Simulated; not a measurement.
# CaTl, a composed functional: a self-consistent calculation at fixed positions

Program: an electronic-structure code (development build), plane waves with its own PAW datasets. The cell matches entry 9008809 of the Crystallography Open Database, at 0.989 times its volume per atom.

## Input

Lengths are in Å, energies in eV and positions fractional. Keys for the starting density, mixing and convergence are left out.

```yaml
crystal:
  lattice:
    - [3.832724, 0.0, 0.0]
    - [0.0, 3.832724, 0.0]
    - [0.0, 0.0, 3.832724]
  atoms:
    - { symbol: Ca, position: [0.0, 0.0, 0.0] }
    - { symbol: Tl, position: [0.5, 0.5, 0.5] }
kpoints:
  mp_grid: { grid: [3, 3, 3], shift: [0, 0, 0] }
magnetization:
  spin_polarized: false
scf:
  occupations: { method: fermi_dirac }
hamiltonian:
  pseudopotentials: { kind: paw }
  xc: { exchange: pbe, correlation: pbe, exx: { coeff: 0.412 } }
basis:
  ecutwfc: 420
```

## Result

The hybrid ran on the mesh above. Its free energy and density were then corrected to a 5×5×5 mesh, by adding the change that a PBE run showed between the two meshes.

- Free energy: -13264.3216 eV per cell, -6632.1608 eV per atom (its zero depends on the PAW datasets)
- Valence electrons: 23
- k-points at the start of the run: 4
- Spin: not polarised

Electrons near each atom are the smooth valence density's integral over a sphere (radii in Å: Ca 1.40, Tl 1.40). The spheres may overlap, only waves up to 11 Å⁻¹ are summed, and the values aren't ionic charges.

| Atom | Electrons |
|---|---|
| Ca 1 | 8.37 |
| Tl 2 | 11.35 |

Long-wave Fourier components of the smooth valence density, as its integral over the cell times exp(-iG·r), in electrons:

| h k l | d, Å | Re | Im |
|---|---|---|---|
| 0 0 1 | 3.833 | -2.06 | 0.00 |
| 0 1 0 | 3.833 | -2.06 | 0.00 |
| 1 0 0 | 3.833 | -2.06 | 0.00 |
| 0 1 1 | 2.710 | 11.2 | 0.00 |
| 0 1 -1 | 2.710 | 11.2 | 0.00 |
| 1 0 1 | 2.710 | 11.2 | 0.00 |
| 1 0 -1 | 2.710 | 11.2 | 0.00 |
| 1 1 0 | 2.710 | 11.2 | 0.00 |
| 1 -1 0 | 2.710 | 11.2 | 0.00 |
| 1 1 1 | 2.213 | -0.34 | 0.00 |
| 1 1 -1 | 2.213 | -0.34 | 0.00 |
| 1 -1 1 | 2.213 | -0.34 | 0.00 |
| 1 -1 -1 | 2.213 | -0.34 | 0.00 |
| 0 0 2 | 1.916 | 6.88 | 0.00 |

This state isn't known to be the ground state.
